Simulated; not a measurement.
# PbPt3, a composed functional: a self-consistent calculation at fixed positions

Program: an electronic-structure code (development build), plane waves with its own PAW datasets. The cell matches entry 1538799 of the Crystallography Open Database, at 0.975 times its volume per atom.

## Input

Lengths are in Å, energies in eV and positions fractional. Keys for the starting density, mixing and convergence are left out.

```yaml
crystal:
  lattice:
    - [4.010387, 0.0, 0.0]
    - [0.0, 4.010387, 0.0]
    - [0.0, 0.0, 4.010387]
  atoms:
    - { symbol: Pb, position: [0.0, 0.0, 0.0] }
    - { symbol: Pt, position: [0.0, 0.5, 0.5] }
    - { symbol: Pt, position: [0.5, 0.0, 0.5] }
    - { symbol: Pt, position: [0.5, 0.5, 0.0] }
kpoints:
  mp_grid: { grid: [5, 5, 5], shift: [0.0, 0.0, 0.0] }
magnetization:
  spin_polarized: false
scf:
  occupations: { method: fermi_dirac }
  lower_state_search: "off"
hamiltonian:
  pseudopotentials: { kind: paw }
  xc: { exchange: rpbe, correlation: lyp }
basis:
  ecutwfc: 420
```

## Result

- Free energy: -49472.7294 eV per cell, -12368.1824 eV per atom (its zero depends on the PAW datasets)
- Energy extrapolated to zero smearing: -49472.7087 eV per cell
- Valence electrons: 68
- k-points at the start of the run: 10
- Spin: not polarised

Electrons near each atom are the smooth valence density's integral over a sphere (radii in Å: Pb 1.40, Pt 1.40). The spheres may overlap, only waves up to 11 Å⁻¹ are summed, and the values aren't ionic charges.

| Atom | Electrons |
|---|---|
| Pb 1 | 12.30 |
| Pt 2 | 17.15 |
| Pt 3 | 17.15 |
| Pt 4 | 17.15 |

Long-wave Fourier components of the smooth valence density, as its integral over the cell times exp(-iG·r), in electrons:

| h k l | d, Å | Re | Im |
|---|---|---|---|
| 0 0 1 | 4.010 | -3.91 | 0.00 |
| 0 1 0 | 4.010 | -3.91 | 0.00 |
| 1 0 0 | 4.010 | -3.91 | 0.00 |
| 0 1 1 | 2.836 | -3.29 | 0.00 |
| 0 1 -1 | 2.836 | -3.29 | 0.00 |
| 1 0 1 | 2.836 | -3.29 | 0.00 |
| 1 0 -1 | 2.836 | -3.29 | 0.00 |
| 1 1 0 | 2.836 | -3.29 | 0.00 |
| 1 -1 0 | 2.836 | -3.29 | 0.00 |
| 1 1 1 | 2.315 | 29.6 | 0.00 |
| 1 1 -1 | 2.315 | 29.6 | 0.00 |
| 1 -1 1 | 2.315 | 29.6 | 0.00 |
| 1 -1 -1 | 2.315 | 29.6 | 0.00 |
| 0 0 2 | 2.005 | 23.6 | 0.00 |

This state isn't known to be the ground state.
